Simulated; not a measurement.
# Er3Ge2NiMg3, a composed functional: a self-consistent calculation at fixed positions

Program: an electronic-structure code (development build), plane waves with its own PAW datasets. The cell is a known structure type with other elements put in, at an estimated volume. It was generated, and needn't be a real material.

## Input

Lengths are in Å, energies in eV and positions fractional. Keys for the starting density, mixing and convergence are left out.

```yaml
crystal:
  lattice:
    - [6.919425, 0.0, 0.0]
    - [-3.459712, 5.992398, 0.0]
    - [0.0, 0.0, 4.198621]
  atoms:
    - { symbol: Er, position: [0.0, 0.40859, 0.5] }
    - { symbol: Er, position: [0.40859, 0.0, 0.5] }
    - { symbol: Er, position: [0.59141, 0.59141, 0.5] }
    - { symbol: Ge, position: [0.6667, 0.3333, 0.0] }
    - { symbol: Ge, position: [0.3333, 0.6667, 0.0] }
    - { symbol: Ni, position: [0.0, 0.0, 0.5] }
    - { symbol: Mg, position: [0.7666, 0.0, 0.0] }
    - { symbol: Mg, position: [0.2334, 0.2334, 0.0] }
    - { symbol: Mg, position: [0.0, 0.7666, 0.0] }
kpoints:
  mp_grid: { grid: [3, 3, 4], shift: [0.0, 0.0, 0.5] }
magnetization:
  spin_polarized: false
scf:
  occupations: { method: fermi_dirac, width: 0.136 }
  lower_state_search: "off"
hamiltonian:
  pseudopotentials: { kind: paw }
  xc: { exchange: slater, correlation: vwn5 }
basis:
  ecutwfc: 420
```

## Result

- Free energy: -55504.5112 eV per cell, -6167.1679 eV per atom (its zero depends on the PAW datasets)
- Energy extrapolated to zero smearing: -55503.2285 eV per cell
- Valence electrons: 142
- k-points at the start of the run: 8
- Spin: not polarised

Electrons near each atom are the smooth valence density's integral over a sphere (radii in Å: Er 1.40, Ge 1.40, Ni 1.38, Mg 1.40). The spheres may overlap, only waves up to 11 Å⁻¹ are summed, and the values aren't ionic charges.

| Atom | Electrons |
|---|---|
| Er 1 | 20.07 |
| Er 2 | 20.07 |
| Er 3 | 20.07 |
| Ge 4 | 13.14 |
| Ge 5 | 13.14 |
| Ni 6 | 17.68 |
| Mg 7 | 9.24 |
| Mg 8 | 9.24 |
| Mg 9 | 9.24 |

Long-wave Fourier components of the smooth valence density, as its integral over the cell times exp(-iG·r), in electrons:

| h k l | d, Å | Re | Im |
|---|---|---|---|
| 0 1 0 | 5.992 | 1.72 | 0.00 |
| 1 0 0 | 5.992 | 1.72 | 0.00 |
| 1 -1 0 | 5.992 | 1.71 | 0.00 |
| 0 0 1 | 4.199 | -20.4 | 0.00 |
| 1 1 0 | 3.460 | 9.80 | -18.2 |
| 2 -1 0 | 3.460 | 9.80 | 18.2 |
| 1 -2 0 | 3.460 | 9.80 | -18.2 |
| 0 1 1 | 3.439 | -5.16 | 0.00 |
| 0 1 -1 | 3.439 | -5.16 | 0.00 |
| 1 0 1 | 3.439 | -5.16 | 0.00 |
| 1 0 -1 | 3.439 | -5.16 | 0.00 |
| 1 -1 1 | 3.439 | -5.18 | 0.00 |
| 1 -1 -1 | 3.439 | -5.18 | 0.00 |
| 0 2 0 | 2.996 | 23.5 | 0.00 |

This state isn't known to be the ground state.
